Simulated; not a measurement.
# Cr4F12, PBE +U: a self-consistent calculation at fixed positions

Program: an electronic-structure code (development build), plane waves with its own PAW datasets. The cell matches entry 2102659 of the Crystallography Open Database, at 0.993 times its volume per atom.

## Input

Lengths are in Å, energies in eV and positions fractional. Keys for the starting density, mixing and convergence are left out.

```yaml
crystal:
  lattice:
    - [0.0, 2.66490118, 8.75490951]
    - [-2.30786436, -1.33244061, 8.75490951]
    - [2.30786436, -1.33244061, 8.75490951]
  atoms:
    - { symbol: Cr, position: [0.0, 0.0, 0.0] }
    - { symbol: Cr, position: [0.5, 0.5, 0.5] }
    - { symbol: Cr, position: [0.25, 0.25, 0.25] }
    - { symbol: Cr, position: [0.75, 0.75, 0.75] }
    - { symbol: F, position: [0.125, 0.466, 0.784] }
    - { symbol: F, position: [0.625, 0.966, 0.284] }
    - { symbol: F, position: [0.284, 0.625, 0.966] }
    - { symbol: F, position: [0.784, 0.125, 0.466] }
    - { symbol: F, position: [0.466, 0.784, 0.125] }
    - { symbol: F, position: [0.966, 0.284, 0.625] }
    - { symbol: F, position: [0.375, 0.034, 0.716] }
    - { symbol: F, position: [0.875, 0.534, 0.216] }
    - { symbol: F, position: [0.216, 0.875, 0.534] }
    - { symbol: F, position: [0.716, 0.375, 0.034] }
    - { symbol: F, position: [0.034, 0.716, 0.375] }
    - { symbol: F, position: [0.534, 0.216, 0.875] }
kpoints:
  mp_grid: { grid: [5, 5, 5], shift: [0.0, 0.0, 0.0] }
magnetization:
  spin_polarized: true
scf:
  occupations: { method: tetrahedron }
hamiltonian:
  pseudopotentials: { kind: paw }
  xc: pbe
  hubbard:
    projectors: all-electron-ortho-atomic
    sites: [{ species: Cr, l: d, u_eff: 5.51 }]
basis:
  ecutwfc: 420
```

## Result

- Free energy: -23207.9364 eV per cell, -1450.4960 eV per atom (its zero depends on the PAW datasets)
- Valence electrons: 140
- k-points at the start of the run: 19
- Spin: collinear
- Total spin moment of the cell: about 12.0 μB

Electrons near each atom are the smooth valence density's integral over a sphere (radii in Å: Cr 1.40, F 0.96). The spheres may overlap, only waves up to 11 Å⁻¹ are summed, and the values aren't ionic charges. The spin moments are the program's own, from other spheres that don't overlap.

| Atom | Electrons | Spin moment, μB |
|---|---|---|
| Cr 1 | 14.60 | 2.38 |
| Cr 2 | 14.60 | 2.38 |
| Cr 3 | 14.60 | 2.38 |
| Cr 4 | 14.60 | 2.38 |
| F 5 | 6.81 | 0.01 |
| F 6 | 6.81 | 0.01 |
| F 7 | 6.81 | 0.01 |
| F 8 | 6.81 | 0.01 |
| F 9 | 6.81 | 0.01 |
| F 10 | 6.81 | 0.01 |
| F 11 | 6.81 | 0.01 |
| F 12 | 6.81 | 0.01 |
| F 13 | 6.81 | 0.01 |
| F 14 | 6.81 | 0.01 |
| F 15 | 6.81 | 0.01 |
| F 16 | 6.81 | 0.01 |

Long-wave Fourier components of the smooth valence density, as its integral over the cell times exp(-iG·r), in electrons:

| h k l | d, Å | Re | Im |
|---|---|---|---|
| 1 1 2 | 3.414 | 41.2 | 0.00 |
| 1 2 1 | 3.414 | 41.2 | 0.00 |
| 2 1 1 | 3.414 | 41.2 | 0.00 |
| 3 2 3 | 2.537 | 31.0 | 0.00 |
| 2 3 3 | 2.537 | 31.0 | 0.00 |
| 3 3 2 | 2.537 | 31.0 | 0.00 |
| 0 1 -1 | 2.308 | 2.92 | 0.00 |
| 1 0 -1 | 2.308 | 2.92 | 0.00 |
| 1 -1 0 | 2.308 | 2.92 | 0.00 |
| 4 4 4 | 2.189 | -23.6 | 0.00 |
| 2 1 3 | 2.042 | 42.5 | 0.00 |
| 1 2 3 | 2.042 | -42.5 | 0.00 |
| 2 3 1 | 2.042 | -42.5 | 0.00 |
| 3 1 2 | 2.042 | -42.5 | 0.00 |

This state isn't known to be the ground state.
